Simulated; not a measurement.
# Co4O8H8, PBE +U: a self-consistent calculation at fixed positions

Program: an electronic-structure code (development build), plane waves with its own PAW datasets. The cell is a known structure type with other elements put in, at an estimated volume. It was generated, and needn't be a real material.

## Input

Lengths are in Å, energies in eV and positions fractional. Keys for the starting density, mixing and convergence are left out.

```yaml
crystal:
  lattice:
    - [4.86623586, 0.0, 0.0]
    - [0.0, 8.63171888, 0.0]
    - [0.0, 0.0, 2.95765937]
  atoms:
    - { symbol: Co, position: [0.0, 0.0, 0.0] }
    - { symbol: Co, position: [0.0, 0.5, 0.0] }
    - { symbol: Co, position: [0.5, 0.25, 0.5] }
    - { symbol: Co, position: [0.5, 0.75, 0.5] }
    - { symbol: O, position: [0.353, 0.1215, 0.0] }
    - { symbol: O, position: [0.353, 0.6215, 0.0] }
    - { symbol: O, position: [0.647, 0.3785, 0.0] }
    - { symbol: O, position: [0.647, 0.8785, 0.0] }
    - { symbol: O, position: [0.853, 0.1285, 0.5] }
    - { symbol: O, position: [0.853, 0.6285, 0.5] }
    - { symbol: O, position: [0.147, 0.3715, 0.5] }
    - { symbol: O, position: [0.147, 0.8715, 0.5] }
    - { symbol: H, position: [0.5219, 0.02075, 0.0] }
    - { symbol: H, position: [0.5219, 0.52075, 0.0] }
    - { symbol: H, position: [0.4781, 0.47925, 0.0] }
    - { symbol: H, position: [0.4781, 0.97925, 0.0] }
    - { symbol: H, position: [0.0219, 0.22925, 0.5] }
    - { symbol: H, position: [0.0219, 0.72925, 0.5] }
    - { symbol: H, position: [0.9781, 0.27075, 0.5] }
    - { symbol: H, position: [0.9781, 0.77075, 0.5] }
kpoints:
  mp_grid: { grid: [4, 2, 6], shift: [0.5, 0.0, 0.0] }
magnetization:
  spin_polarized: true
scf:
  occupations: { method: fermi_dirac }
hamiltonian:
  pseudopotentials: { kind: paw }
  xc: pbe
  hubbard:
    projectors: all-electron-ortho-atomic
    sites: [{ species: Co, l: d, u_eff: 4.56 }]
basis:
  ecutwfc: 420
```

## Result

- Free energy: -25122.5317 eV per cell, -1256.1266 eV per atom (its zero depends on the PAW datasets)
- Energy extrapolated to zero smearing: -25122.5317 eV per cell
- Valence electrons: 124
- k-points at the start of the run: 24 (the crystal's symmetry wasn't imposed)
- Spin: collinear
- Total spin moment of the cell: about 0.0 μB

Electrons near each atom are the smooth valence density's integral over a sphere (radii in Å: Co 1.39, O 0.95, H 0.66). The spheres may overlap, only waves up to 11 Å⁻¹ are summed, and the values aren't ionic charges. The spin moments are the program's own, from other spheres that don't overlap.

| Atom | Electrons | Spin moment, μB |
|---|---|---|
| Co 1 | 17.20 | -2.50 |
| Co 2 | 17.20 | -2.50 |
| Co 3 | 17.20 | 2.50 |
| Co 4 | 17.20 | 2.50 |
| O 5 | 5.81 | 0.03 |
| O 6 | 5.81 | 0.03 |
| O 7 | 5.81 | 0.03 |
| O 8 | 5.81 | 0.03 |
| O 9 | 5.81 | -0.03 |
| O 10 | 5.81 | -0.03 |
| O 11 | 5.81 | -0.03 |
| O 12 | 5.81 | -0.03 |
| H 13 | 1.28 | 0.00 |
| H 14 | 1.28 | 0.00 |
| H 15 | 1.28 | 0.00 |
| H 16 | 1.28 | 0.00 |
| H 17 | 1.28 | 0.00 |
| H 18 | 1.28 | 0.00 |
| H 19 | 1.28 | 0.00 |
| H 20 | 1.28 | 0.00 |

Long-wave Fourier components of the smooth valence density, as the integral over the cell of the density times exp(-iG·r), in electrons:

| h k l | d, Å | Re | Im |
|---|---|---|---|
| 1 2 0 | 3.229 | 45.9 | 0.00 |
| 1 -2 0 | 3.229 | 45.9 | 0.00 |
| 1 0 1 | 2.527 | 22.5 | 0.00 |
| 1 0 -1 | 2.527 | 22.5 | 0.00 |
| 0 2 1 | 2.440 | 49.8 | 0.00 |
| 0 2 -1 | 2.440 | 49.8 | 0.00 |
| 2 0 0 | 2.433 | 40.1 | 0.00 |
| 1 2 1 | 2.181 | -21.5 | 0.00 |
| 1 2 -1 | 2.181 | -21.5 | 0.00 |
| 1 -2 1 | 2.181 | 21.5 | 0.00 |
| 1 -2 -1 | 2.181 | 21.5 | 0.00 |
| 0 4 0 | 2.158 | 17.1 | 0.00 |
| 2 2 0 | 2.119 | 24.8 | 0.00 |
| 2 -2 0 | 2.119 | -24.8 | 0.00 |

This state isn't known to be the ground state.
